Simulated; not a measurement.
# KLaO2, r2SCANh: a self-consistent calculation at fixed positions

Program: an electronic-structure code (development build), plane waves with its own PAW datasets. The cell matches entry 1534369 of the Crystallography Open Database, at 0.979 times its volume per atom.

## Input

Lengths are in Å, energies in eV and positions fractional. Keys for the starting density, mixing and convergence are left out.

```yaml
crystal:
  lattice:
    - [3.673554, 0.0, 0.0]
    - [-1.836777, 3.181397, 0.0]
    - [-1.836777, 1.060466, 6.192093]
  atoms:
    - { symbol: K, position: [0.0, 0.0, 0.0] }
    - { symbol: La, position: [0.5, 0.5, 0.5] }
    - { symbol: O, position: [0.24, 0.76, 0.72] }
    - { symbol: O, position: [0.76, 0.24, 0.28] }
kpoints:
  mp_grid: { grid: [4, 4, 2], shift: [0, 0, 0] }
magnetization:
  spin_polarized: false
scf:
  occupations: { method: gaussian, width: 0.2888 }
hamiltonian:
  pseudopotentials: { kind: paw }
  xc: r2scanh
basis:
  ecutwfc: 500
```

## Result

The hybrid ran on the mesh above. Its free energy and density were then corrected to a 6×6×3 mesh, by adding the change that an r2SCAN run showed between the two meshes.

- Free energy: -8949.8659 eV per cell, -2237.4665 eV per atom (its zero depends on the PAW datasets)
- Valence electrons: 32
- k-points at the start of the run: 14
- Spin: not polarised

Electrons near each atom are the smooth valence density's integral over a sphere (radii in Å: K 1.40, La 1.40, O 0.95). The spheres may overlap, only waves up to 11 Å⁻¹ are summed, and the values aren't ionic charges.

| Atom | Electrons |
|---|---|
| K 1 | 7.92 |
| La 2 | 8.18 |
| O 3 | 5.66 |
| O 4 | 5.66 |

Long-wave Fourier components of the smooth valence density, as its integral over the cell times exp(-iG·r), in electrons:

| h k l | d, Å | Re | Im |
|---|---|---|---|
| 0 0 1 | 6.192 | -2.86 | 0.00 |
| 0 1 0 | 3.136 | 1.58 | 0.00 |
| 1 0 0 | 3.136 | 1.58 | 0.00 |
| 1 -1 -1 | 3.136 | 1.58 | 0.00 |
| 0 0 2 | 3.096 | 0.71 | 0.00 |
| 0 1 1 | 3.010 | -0.07 | 0.00 |
| 1 0 -1 | 3.010 | -0.07 | 0.00 |
| 1 -1 0 | 3.010 | -0.07 | 0.00 |
| 0 1 -1 | 2.625 | 15.7 | 0.00 |
| 1 0 1 | 2.625 | 15.7 | 0.00 |
| 1 -1 -2 | 2.625 | 15.7 | 0.00 |
| 0 1 2 | 2.417 | 3.78 | 0.00 |
| 1 0 -2 | 2.417 | 3.78 | 0.00 |
| 1 -1 1 | 2.417 | 3.78 | 0.00 |

This state isn't known to be the ground state.
